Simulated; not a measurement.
# Ba2Zr2F12, a composed functional: a self-consistent calculation at fixed positions

Program: an electronic-structure code (development build), plane waves with its own PAW datasets. The cell is strained, with displaced atoms. It was generated, and needn't be a real material.

## Input

Lengths are in Å, energies in eV and positions fractional. Keys for the starting density, mixing and convergence are left out.

```yaml
crystal:
  lattice:
    - [3.860614, 5.677172, 0.009465]
    - [3.845405, -5.666885, 0.014191]
    - [-0.016973, 0.002293, -5.540437]
  atoms:
    - { symbol: Ba, position: [0.228313, 0.746315, 0.567013] }
    - { symbol: Ba, position: [0.742579, 0.262446, 0.466916] }
    - { symbol: Zr, position: [0.241988, 0.231193, 0.002099] }
    - { symbol: Zr, position: [0.752124, 0.734637, 0.005332] }
    - { symbol: F, position: [0.406547, 0.574198, 0.82459] }
    - { symbol: F, position: [0.08825, 0.931557, 0.847057] }
    - { symbol: F, position: [0.572775, 0.413697, 0.131532] }
    - { symbol: F, position: [0.945227, 0.077694, 0.16717] }
    - { symbol: F, position: [0.688758, 0.920763, 0.751204] }
    - { symbol: F, position: [0.814045, 0.564738, 0.748779] }
    - { symbol: F, position: [0.939074, 0.682362, 0.256912] }
    - { symbol: F, position: [0.582367, 0.825553, 0.231345] }
    - { symbol: F, position: [0.33529, 0.073426, 0.258107] }
    - { symbol: F, position: [0.151706, 0.405185, 0.253523] }
    - { symbol: F, position: [0.08618, 0.334072, 0.78074] }
    - { symbol: F, position: [0.448357, 0.179418, 0.753348] }
kpoints:
  mp_grid: { grid: [3, 3, 3], shift: [0.0, 0.5, 0.0] }
magnetization:
  spin_polarized: false
scf:
  occupations: { method: gaussian, width: 0.2682 }
  lower_state_search: "off"
hamiltonian:
  pseudopotentials: { kind: paw }
  xc: { exchange: b88, correlation: none }
total_charge: 1
basis:
  ecutwfc: 420
```

## Result

- Free energy: -29713.4214 eV per cell, -1857.0888 eV per atom (its zero depends on the PAW datasets)
- Energy extrapolated to zero smearing: -29713.2837 eV per cell
- Valence electrons: 127
- k-points at the start of the run: 14
- Spin: not polarised

Electrons near each atom are the smooth valence density's integral over a sphere (radii in Å: Ba 1.40, Zr 1.40, F 0.96). The spheres may overlap, only waves up to 11 Å⁻¹ are summed, and the values aren't ionic charges.

| Atom | Electrons |
|---|---|
| Ba 1 | 7.36 |
| Ba 2 | 7.33 |
| Zr 3 | 10.30 |
| Zr 4 | 10.22 |
| F 5 | 6.66 |
| F 6 | 6.76 |
| F 7 | 6.73 |
| F 8 | 6.69 |
| F 9 | 6.67 |
| F 10 | 6.77 |
| F 11 | 6.74 |
| F 12 | 6.71 |
| F 13 | 6.72 |
| F 14 | 6.67 |
| F 15 | 6.73 |
| F 16 | 6.71 |

Long-wave Fourier components of the smooth valence density, as its integral over the cell times exp(-iG·r), in electrons:

| h k l | d, Å | Re | Im |
|---|---|---|---|
| 1 0 0 | 6.382 | 1.99 | -0.57 |
| 0 1 0 | 6.366 | -0.25 | -1.42 |
| 1 -1 0 | 5.672 | 18.7 | -3.74 |
| 0 0 1 | 5.540 | 20.9 | 1.58 |
| 1 0 -1 | 4.193 | -1.72 | 1.39 |
| 0 1 -1 | 4.191 | 2.67 | 1.38 |
| 1 0 1 | 4.174 | 1.55 | -3.24 |
| 0 1 1 | 4.168 | -1.91 | -3.53 |
| 1 -1 1 | 3.965 | 31.7 | -0.86 |
| 1 -1 -1 | 3.962 | 32.2 | 1.63 |
| 1 1 0 | 3.853 | -19.3 | -0.75 |
| 2 -1 0 | 3.398 | 2.90 | 2.63 |
| 1 -2 0 | 3.391 | 2.24 | -1.09 |
| 2 0 0 | 3.191 | -5.75 | -5.32 |

This state isn't known to be the ground state.
